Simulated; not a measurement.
# SbTe6Na, a composed functional: a self-consistent calculation at fixed positions

Program: an electronic-structure code (development build), plane waves with its own PAW datasets. The cell is a known structure type with other elements put in, then strained and with its atoms displaced. It was generated, and needn't be a real material.

## Input

Lengths are in Å, energies in eV and positions fractional. Keys for the starting density, mixing and convergence are left out.

```yaml
crystal:
  lattice:
    - [-0.005762, 5.40383, 5.396091]
    - [5.415288, -0.004216, 5.394545]
    - [5.41841, 5.405407, -0.007339]
  atoms:
    - { symbol: Sb, position: [0.997789, 0.019842, 0.959493] }
    - { symbol: Te, position: [0.764692, 0.218169, 0.202885] }
    - { symbol: Te, position: [0.189625, 0.76349, 0.198122] }
    - { symbol: Te, position: [0.208108, 0.768198, 0.792027] }
    - { symbol: Te, position: [0.793821, 0.197433, 0.763318] }
    - { symbol: Te, position: [0.23983, 0.19128, 0.787614] }
    - { symbol: Te, position: [0.751433, 0.752491, 0.272758] }
    - { symbol: Na, position: [0.480401, 0.492966, 0.528763] }
kpoints:
  mp_grid: { grid: [2, 2, 2], shift: [0, 0, 0] }
magnetization:
  spin_polarized: false
scf:
  occupations: { method: fermi_dirac, width: 0.0572 }
hamiltonian:
  pseudopotentials: { kind: paw }
  xc:
    exchange: pbe
    correlation: pbe
    exx: { coeff: 0.445, omega: 0.226 }
basis:
  ecutwfc: 420
```

## Result

The hybrid ran on the mesh above. Its free energy and density were then corrected to a 3×3×3 mesh, by adding the change that a PBE run showed between the two meshes.

- Free energy: -49891.1474 eV per cell, -6236.3934 eV per atom (its zero depends on the PAW datasets)
- Valence electrons: 120
- k-points at the start of the run: 8
- Spin: not polarised

Electrons near each atom are the smooth valence density's integral over a sphere (radii in Å: Sb 1.40, Te 1.40, Na 1.40). The spheres may overlap, only waves up to 11 Å⁻¹ are summed, and the values aren't ionic charges.

| Atom | Electrons |
|---|---|
| Sb 1 | 14.75 |
| Te 2 | 14.21 |
| Te 3 | 14.22 |
| Te 4 | 14.36 |
| Te 5 | 14.54 |
| Te 6 | 14.41 |
| Te 7 | 14.02 |
| Na 8 | 8.34 |

Long-wave Fourier components of the smooth valence density, as its integral over the cell times exp(-iG·r), in electrons:

| h k l | d, Å | Re | Im |
|---|---|---|---|
| 0 0 1 | 6.250 | 19.1 | 5.44 |
| 1 0 0 | 6.247 | 19.7 | 0.22 |
| 0 1 0 | 6.245 | 20.0 | -0.31 |
| 1 1 1 | 6.239 | 25.2 | 5.73 |
| 0 1 1 | 5.420 | 47.8 | 5.16 |
| 1 0 1 | 5.407 | 49.6 | -2.77 |
| 1 1 0 | 5.399 | 46.7 | 2.64 |
| 1 -1 0 | 3.829 | -0.82 | -0.78 |
| 1 0 -1 | 3.828 | -2.60 | -8.10 |
| 1 1 2 | 3.827 | 1.88 | -12.1 |
| 0 1 -1 | 3.822 | -1.79 | -9.54 |
| 1 2 1 | 3.822 | -2.63 | 1.64 |
| 2 1 1 | 3.818 | 0.54 | 0.52 |
| 1 -1 -1 | 3.268 | -4.63 | -4.44 |

This state isn't known to be the ground state.
